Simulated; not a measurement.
# InNSc3, a composed functional: a self-consistent calculation at fixed positions

Program: an electronic-structure code (development build), plane waves with its own PAW datasets. The cell is strained, with displaced atoms. It was generated, and needn't be a real material.

## Input

Lengths are in Å, energies in eV and positions fractional. Keys for the starting density, mixing and convergence are left out.

```yaml
crystal:
  lattice:
    - [4.543545, -0.01851, 0.143715]
    - [-0.01851, 4.426305, 0.105368]
    - [0.143715, 0.105368, 4.587915]
  atoms:
    - { symbol: In, position: [0.984806, 0.003873, 0.013365] }
    - { symbol: "N", position: [0.503134, 0.475238, 0.501048] }
    - { symbol: Sc, position: [0.486614, 0.52421, 0.968736] }
    - { symbol: Sc, position: [0.006385, 0.512494, 0.497145] }
    - { symbol: Sc, position: [0.518726, 0.998284, 0.51923] }
kpoints:
  mp_grid: { grid: [4, 4, 4], shift: [0.0, 0.0, 0.5] }
magnetization:
  spin_polarized: false
scf:
  occupations: { method: cold, width: 0.2921 }
  lower_state_search: "off"
hamiltonian:
  pseudopotentials: { kind: paw }
  xc:
    exchange: { pbe: { weight: 1.0, kappa: 0.958, mu: 0.1417 } }
    correlation: lyp
basis:
  ecutwfc: 420
```

## Result

- Free energy: -12259.1406 eV per cell, -2451.8281 eV per atom (its zero depends on the PAW datasets)
- Energy extrapolated to zero smearing: -12259.1307 eV per cell
- Valence electrons: 51
- k-points at the start of the run: 32
- Spin: not polarised

Electrons near each atom are the smooth valence density's integral over a sphere (radii in Å: In 1.40, N 1.02, Sc 1.40). The spheres may overlap, only waves up to 11 Å⁻¹ are summed, and the values aren't ionic charges.

| Atom | Electrons |
|---|---|
| In 1 | 11.65 |
| N 2 | 4.89 |
| Sc 3 | 9.67 |
| Sc 4 | 9.65 |
| Sc 5 | 9.75 |

Long-wave Fourier components of the smooth valence density, as its integral over the cell times exp(-iG·r), in electrons:

| h k l | d, Å | Re | Im |
|---|---|---|---|
| 0 0 1 | 4.577 | -2.69 | 1.70 |
| 1 0 0 | 4.537 | -2.51 | 1.00 |
| 0 1 0 | 4.423 | -2.35 | 1.10 |
| 1 0 1 | 3.329 | 5.27 | -3.41 |
| 0 1 1 | 3.258 | 5.02 | -0.30 |
| 1 -1 0 | 3.183 | 4.75 | 2.46 |
| 1 1 0 | 3.150 | 4.95 | 2.11 |
| 1 0 -1 | 3.125 | 4.83 | 2.51 |
| 0 1 -1 | 3.108 | 5.24 | 1.81 |
| 1 1 1 | 2.694 | 20.7 | -1.65 |
| 1 -1 1 | 2.626 | 19.7 | 2.09 |
| 1 -1 -1 | 2.601 | 20.0 | 2.13 |
| 1 1 -1 | 2.506 | 19.1 | -1.52 |
| 0 0 2 | 2.289 | 22.2 | -0.13 |

This state isn't known to be the ground state.
